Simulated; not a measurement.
# NbO8P2CsGe, r2SCAN: a self-consistent calculation at fixed positions

Program: an electronic-structure code (development build), plane waves with its own PAW datasets. The cell is a crystal's, with a point defect. It was generated, and needn't be a real material.

## Input

Lengths are in Å, energies in eV and positions fractional. Keys for the starting density, mixing and convergence are left out.

```yaml
crystal:
  lattice:
    - [4.566259, 2.734484, 0.001116]
    - [4.543731, -2.697077, 0.008051]
    - [0.509965, 0.013837, -9.191113]
  atoms:
    - { symbol: Nb, position: [0.007523, 0.004379, 0.503182] }
    - { symbol: O, position: [0.784731, 0.787757, 0.575583] }
    - { symbol: O, position: [0.209026, 0.199833, 0.414901] }
    - { symbol: O, position: [0.685914, 0.670269, 0.848626] }
    - { symbol: O, position: [0.329754, 0.315454, 0.14855] }
    - { symbol: O, position: [0.316042, 0.775553, 0.648831] }
    - { symbol: O, position: [0.217329, 0.684318, 0.348624] }
    - { symbol: O, position: [0.688043, 0.211362, 0.356261] }
    - { symbol: O, position: [0.798022, 0.314972, 0.647635] }
    - { symbol: P, position: [0.652865, 0.627125, 0.688287] }
    - { symbol: P, position: [0.357958, 0.342357, 0.303088] }
    - { symbol: Cs, position: [0.997269, 0.001933, 0.000631] }
    - { symbol: Ge, position: [0.383108, 0.321932, 0.722448] }
kpoints:
  mp_grid: { grid: [4, 4, 2], shift: [0.5, 0.0, 0.5] }
magnetization:
  spin_polarized: false
scf:
  occupations: { method: fermi_dirac }
  lower_state_search: "off"
hamiltonian:
  pseudopotentials: { kind: paw }
  xc: r2scan
basis:
  ecutwfc: 500
```

## Result

- Free energy: -20624.4534 eV per cell, -1586.4964 eV per atom (its zero depends on the PAW datasets)
- Energy extrapolated to zero smearing: -20624.3382 eV per cell
- Valence electrons: 94
- k-points at the start of the run: 16
- Spin: not polarised

Electrons near each atom are the smooth valence density's integral over a sphere (radii in Å: Nb 1.40, O 0.95, P 1.39, Cs 1.40, Ge 1.40). The spheres may overlap, only waves up to 11 Å⁻¹ are summed, and the values aren't ionic charges.

| Atom | Electrons |
|---|---|
| Nb 1 | 11.60 |
| O 2 | 5.83 |
| O 3 | 5.88 |
| O 4 | 5.83 |
| O 5 | 5.93 |
| O 6 | 5.88 |
| O 7 | 5.81 |
| O 8 | 5.83 |
| O 9 | 6.02 |
| P 10 | 9.06 |
| P 11 | 8.62 |
| Cs 12 | 6.66 |
| Ge 13 | 12.52 |

Long-wave Fourier components of the smooth valence density, as its integral over the cell times exp(-iG·r), in electrons:

| h k l | d, Å | Re | Im |
|---|---|---|---|
| 0 0 1 | 9.192 | -26.6 | 12.8 |
| 1 0 0 | 4.680 | -1.13 | -7.85 |
| 0 1 0 | 4.647 | 2.02 | -11.1 |
| 0 0 2 | 4.596 | -4.16 | -4.03 |
| 1 1 0 | 4.548 | 11.1 | 9.71 |
| 1 0 1 | 4.222 | -14.9 | -6.13 |
| 0 1 1 | 4.190 | -12.6 | -4.29 |
| 1 1 1 | 4.168 | -0.39 | -3.24 |
| 1 0 -1 | 4.121 | 4.16 | 8.76 |
| 0 1 -1 | 4.105 | 0.72 | 7.44 |
| 1 1 -1 | 3.991 | -16.5 | 2.27 |
| 1 0 2 | 3.330 | 21.6 | 9.33 |
| 1 1 2 | 3.324 | 8.51 | -8.58 |
| 0 1 2 | 3.310 | 18.7 | 10.2 |

This state isn't known to be the ground state.
